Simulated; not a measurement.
# ErS2Tl, PBE: a self-consistent calculation at fixed positions

Program: an electronic-structure code (development build), plane waves with its own PAW datasets. The cell is strained, with displaced atoms. It was generated, and needn't be a real material.

## Input

Lengths are in Å, energies in eV and positions fractional. Keys for the starting density, mixing and convergence are left out.

```yaml
crystal:
  lattice:
    - [1.962034, 3.412226, -0.014481]
    - [-1.957157, 3.40941, -0.037799]
    - [0.042407, -2.330879, 7.494153]
  atoms:
    - { symbol: Er, position: [0.972746, 0.028019, 0.991852] }
    - { symbol: S, position: [0.245726, 0.252341, 0.795286] }
    - { symbol: S, position: [0.734353, 0.748841, 0.200729] }
    - { symbol: Tl, position: [0.549729, 0.482718, 0.511409] }
kpoints:
  mp_grid: { grid: [5, 5, 3], shift: [0.0, 0.5, 0.0] }
magnetization:
  spin_polarized: true
scf:
  occupations: { method: fermi_dirac, width: 0.012 }
hamiltonian:
  pseudopotentials: { kind: paw }
  xc: pbe
basis:
  ecutwfc: 420
```

## Result

- Free energy: -25340.9133 eV per cell, -6335.2283 eV per atom (its zero depends on the PAW datasets)
- Energy extrapolated to zero smearing: -25340.9122 eV per cell
- Valence electrons: 47
- k-points at the start of the run: 38
- Spin: collinear
- Total spin moment of the cell: about 2.9 μB

Electrons near each atom are the smooth valence density's integral over a sphere (radii in Å: Er 1.40, S 1.32, Tl 1.40). The spheres may overlap, only waves up to 11 Å⁻¹ are summed, and the values aren't ionic charges. The spin moments are the program's own, from other spheres that don't overlap.

| Atom | Electrons | Spin moment, μB |
|---|---|---|
| Er 1 | 19.90 | 2.77 |
| S 2 | 5.40 | 0.03 |
| S 3 | 5.33 | 0.05 |
| Tl 4 | 11.17 | 0.00 |

Long-wave Fourier components of the smooth valence density, as its integral over the cell times exp(-iG·r), in electrons:

| h k l | d, Å | Re | Im |
|---|---|---|---|
| 0 0 1 | 7.476 | 11.8 | 1.86 |
| 0 0 2 | 3.738 | 18.5 | 0.32 |
| 1 1 -1 | 3.379 | 6.10 | 0.08 |
| 1 0 0 | 3.363 | 7.59 | 4.97 |
| 0 1 0 | 3.349 | 7.40 | -3.54 |
| 0 1 -1 | 3.266 | 16.3 | -2.00 |
| 1 0 -1 | 3.252 | 16.5 | -0.25 |
| 1 1 0 | 3.249 | 16.4 | -1.95 |
| 1 1 -2 | 2.934 | 25.2 | -1.78 |
| 1 0 1 | 2.911 | 24.8 | 0.98 |
| 0 1 1 | 2.882 | 25.3 | -1.45 |
| 0 1 -2 | 2.731 | 4.49 | -5.21 |
| 1 0 -2 | 2.706 | 4.99 | 1.88 |
| 1 1 1 | 2.695 | 5.99 | 2.16 |

This state isn't known to be the ground state. An open f shell has many self-consistent states, and a run often ends in a higher one.
